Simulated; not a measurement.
# Ta2B2, a composed functional: a self-consistent calculation at fixed positions

Program: an electronic-structure code (development build), plane waves with its own PAW datasets. The cell matches entry 2310099 of the Crystallography Open Database, at 0.994 times its volume per atom.

## Input

Lengths are in Å, energies in eV and positions fractional. Keys for the starting density, mixing and convergence are left out.

```yaml
crystal:
  lattice:
    - [1.63453609, 4.32533375, 0.0]
    - [1.63453609, -4.32533375, 0.0]
    - [0.0, 0.0, -3.15032383]
  atoms:
    - { symbol: Ta, position: [0.146, 0.854, 0.75] }
    - { symbol: Ta, position: [0.854, 0.146, 0.25] }
    - { symbol: B, position: [0.44, 0.56, 0.75] }
    - { symbol: B, position: [0.56, 0.44, 0.25] }
kpoints:
  mp_grid: { grid: [6, 6, 6], shift: [0.5, 0.5, 0.5] }
magnetization:
  spin_polarized: false
scf:
  occupations: { method: fermi_dirac }
  lower_state_search: "off"
hamiltonian:
  pseudopotentials: { kind: paw }
  xc: { exchange: { pbe: 0.68, rpw86: 0.32 }, correlation: lyp }
basis:
  ecutwfc: 420
```

## Result

- Free energy: -20201.6334 eV per cell, -5050.4083 eV per atom (its zero depends on the PAW datasets)
- Energy extrapolated to zero smearing: -20201.6184 eV per cell
- Valence electrons: 32
- k-points at the start of the run: 36
- Spin: not polarised

Electrons near each atom are the smooth valence density's integral over a sphere (radii in Å: Ta 1.40, B 1.15). The spheres may overlap, only waves up to 11 Å⁻¹ are summed, and the values aren't ionic charges.

| Atom | Electrons |
|---|---|
| Ta 1 | 11.57 |
| Ta 2 | 11.57 |
| B 3 | 3.27 |
| B 4 | 3.27 |

Long-wave Fourier components of the smooth valence density, as its integral over the cell times exp(-iG·r), in electrons:

| h k l | d, Å | Re | Im |
|---|---|---|---|
| 1 -1 0 | 4.325 | -1.76 | 0.00 |
| 0 1 0 | 3.058 | 5.49 | 0.00 |
| 1 0 0 | 3.058 | 5.49 | 0.00 |
| 1 -1 1 | 2.546 | 8.68 | 0.00 |
| 1 -1 -1 | 2.546 | -8.68 | 0.00 |
| 0 1 1 | 2.194 | -7.08 | 0.00 |
| 0 1 -1 | 2.194 | 7.08 | 0.00 |
| 1 0 1 | 2.194 | 7.08 | 0.00 |
| 1 0 -1 | 2.194 | -7.08 | 0.00 |
| 2 -2 0 | 2.163 | -6.85 | 0.00 |
| 1 -2 0 | 2.163 | -7.98 | 0.00 |
| 2 -1 0 | 2.163 | -7.98 | 0.00 |
| 2 -2 1 | 1.783 | -3.26 | 0.00 |
| 2 -2 -1 | 1.783 | 3.26 | 0.00 |

This state isn't known to be the ground state.
